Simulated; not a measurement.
# Ba2Sb4, PBE: a self-consistent calculation at fixed positions

Program: an electronic-structure code (development build), plane waves with its own PAW datasets. The cell matches entry 8100903 of the Crystallography Open Database, at 0.971 times its volume per atom.

## Input

Lengths are in Å, energies in eV and positions fractional. Keys for the starting density, mixing and convergence are left out.

```yaml
crystal:
  lattice:
    - [5.12608665, 0.0, 0.0]
    - [0.0, 4.31407254, 0.0]
    - [-1.87065276, 0.0, 9.14958687]
  atoms:
    - { symbol: Ba, position: [0.41978, 0.25, 0.2847] }
    - { symbol: Ba, position: [0.58022, 0.75, 0.7153] }
    - { symbol: Sb, position: [0.82881, 0.25, 0.02234] }
    - { symbol: Sb, position: [0.17119, 0.75, 0.97766] }
    - { symbol: Sb, position: [0.0391, 0.25, 0.6047] }
    - { symbol: Sb, position: [0.9609, 0.75, 0.3953] }
kpoints:
  mp_grid: { grid: [4, 4, 2], shift: [0.0, 0.5, 0.0] }
magnetization:
  spin_polarized: false
scf:
  occupations: { method: cold, width: 0.0185 }
hamiltonian:
  pseudopotentials: { kind: paw }
  xc: pbe
basis:
  ecutwfc: 420
```

## Result

- Free energy: -37841.3439 eV per cell, -6306.8907 eV per atom (its zero depends on the PAW datasets)
- Energy extrapolated to zero smearing: -37841.3439 eV per cell
- Valence electrons: 80
- k-points at the start of the run: 12
- Spin: not polarised

Electrons near each atom are the smooth valence density's integral over a sphere (radii in Å: Ba 1.40, Sb 1.40). The spheres may overlap, only waves up to 11 Å⁻¹ are summed, and the values aren't ionic charges.

| Atom | Electrons |
|---|---|
| Ba 1 | 7.40 |
| Ba 2 | 7.40 |
| Sb 3 | 13.11 |
| Sb 4 | 13.11 |
| Sb 5 | 13.14 |
| Sb 6 | 13.14 |

Long-wave Fourier components of the smooth valence density, as its integral over the cell times exp(-iG·r), in electrons:

| h k l | d, Å | Re | Im |
|---|---|---|---|
| 0 0 1 | 9.150 | 1.83 | 0.00 |
| 1 0 0 | 5.022 | 23.7 | 0.00 |
| 1 0 -1 | 4.830 | -5.26 | 0.00 |
| 0 0 2 | 4.575 | 17.2 | 0.00 |
| 1 0 1 | 4.072 | -3.56 | 0.00 |
| 0 1 1 | 3.902 | 0.37 | 0.00 |
| 0 1 -1 | 3.902 | -0.37 | 0.00 |
| 1 0 -2 | 3.780 | 20.2 | 0.00 |
| 1 1 0 | 3.272 | 8.41 | 0.00 |
| 1 -1 0 | 3.272 | -8.41 | 0.00 |
| 1 1 -1 | 3.217 | 4.47 | 0.00 |
| 1 -1 -1 | 3.217 | -4.47 | 0.00 |
| 0 1 2 | 3.139 | -20.0 | 0.00 |
| 0 1 -2 | 3.139 | 20.0 | 0.00 |

This state isn't known to be the ground state.
